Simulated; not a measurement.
# KClO3, r2SCAN: a self-consistent calculation at fixed positions

Program: an electronic-structure code (development build), plane waves with its own PAW datasets. The cell is a known structure type with other elements put in, at an estimated volume, with no exact symmetry. It was generated, and needn't be a real material.

## Input

Lengths are in Å, energies in eV and positions fractional. Keys for the starting density, mixing and convergence are left out.

```yaml
crystal:
  lattice:
    - [4.39785972, 0.04532502, 0.08223407]
    - [0.35199603, 4.25010168, 0.09259456]
    - [0.39158856, 0.36676856, 4.38508221]
  atoms:
    - { symbol: K, position: [0.011983, 0.000951, 0.986884] }
    - { symbol: Cl, position: [0.4924, 0.497584, 0.513105] }
    - { symbol: O, position: [0.589132, 0.578058, 0.129148] }
    - { symbol: O, position: [0.1179, 0.59276, 0.597028] }
    - { symbol: O, position: [0.59411, 0.114176, 0.540086] }
kpoints:
  mp_grid: { grid: [4, 4, 4], shift: [0.5, 0.5, 0.0] }
magnetization:
  spin_polarized: false
scf:
  occupations: { method: fermi_dirac, width: 0.0604 }
  lower_state_search: "off"
hamiltonian:
  pseudopotentials: { kind: paw }
  xc: r2scan
basis:
  ecutwfc: 500
```

## Result

- Free energy: -4326.3694 eV per cell, -865.2739 eV per atom (its zero depends on the PAW datasets)
- Energy extrapolated to zero smearing: -4326.3694 eV per cell
- Valence electrons: 34
- k-points at the start of the run: 32
- Spin: not polarised

Electrons near each atom are the smooth valence density's integral over a sphere (radii in Å: K 1.40, Cl 1.28, O 0.95). The spheres may overlap, only waves up to 11 Å⁻¹ are summed, and the values aren't ionic charges.

| Atom | Electrons |
|---|---|
| K 1 | 7.84 |
| Cl 2 | 7.12 |
| O 3 | 5.58 |
| O 4 | 5.61 |
| O 5 | 5.63 |

Long-wave Fourier components of the smooth valence density, as the integral over the cell of the density times exp(-iG·r), in electrons:

| h k l | d, Å | Re | Im |
|---|---|---|---|
| 0 0 1 | 4.369 | -3.78 | 1.42 |
| 1 0 0 | 4.358 | -3.01 | 1.50 |
| 0 1 0 | 4.225 | -3.04 | 1.82 |
| 1 0 1 | 3.250 | 10.0 | 5.49 |
| 0 1 1 | 3.206 | 6.60 | 4.14 |
| 1 1 0 | 3.166 | 8.61 | 4.58 |
| 1 0 -1 | 2.944 | 3.33 | -2.34 |
| 1 -1 0 | 2.916 | 3.49 | -0.39 |
| 0 1 -1 | 2.892 | 4.10 | 0.56 |
| 1 1 1 | 2.766 | -0.65 | -11.8 |
| 1 -1 -1 | 2.431 | 11.4 | 4.70 |
| 1 -1 1 | 2.420 | 10.5 | -5.69 |
| 1 1 -1 | 2.400 | 9.95 | -7.40 |
| 0 0 2 | 2.184 | 8.84 | -7.93 |

This state isn't known to be the ground state.
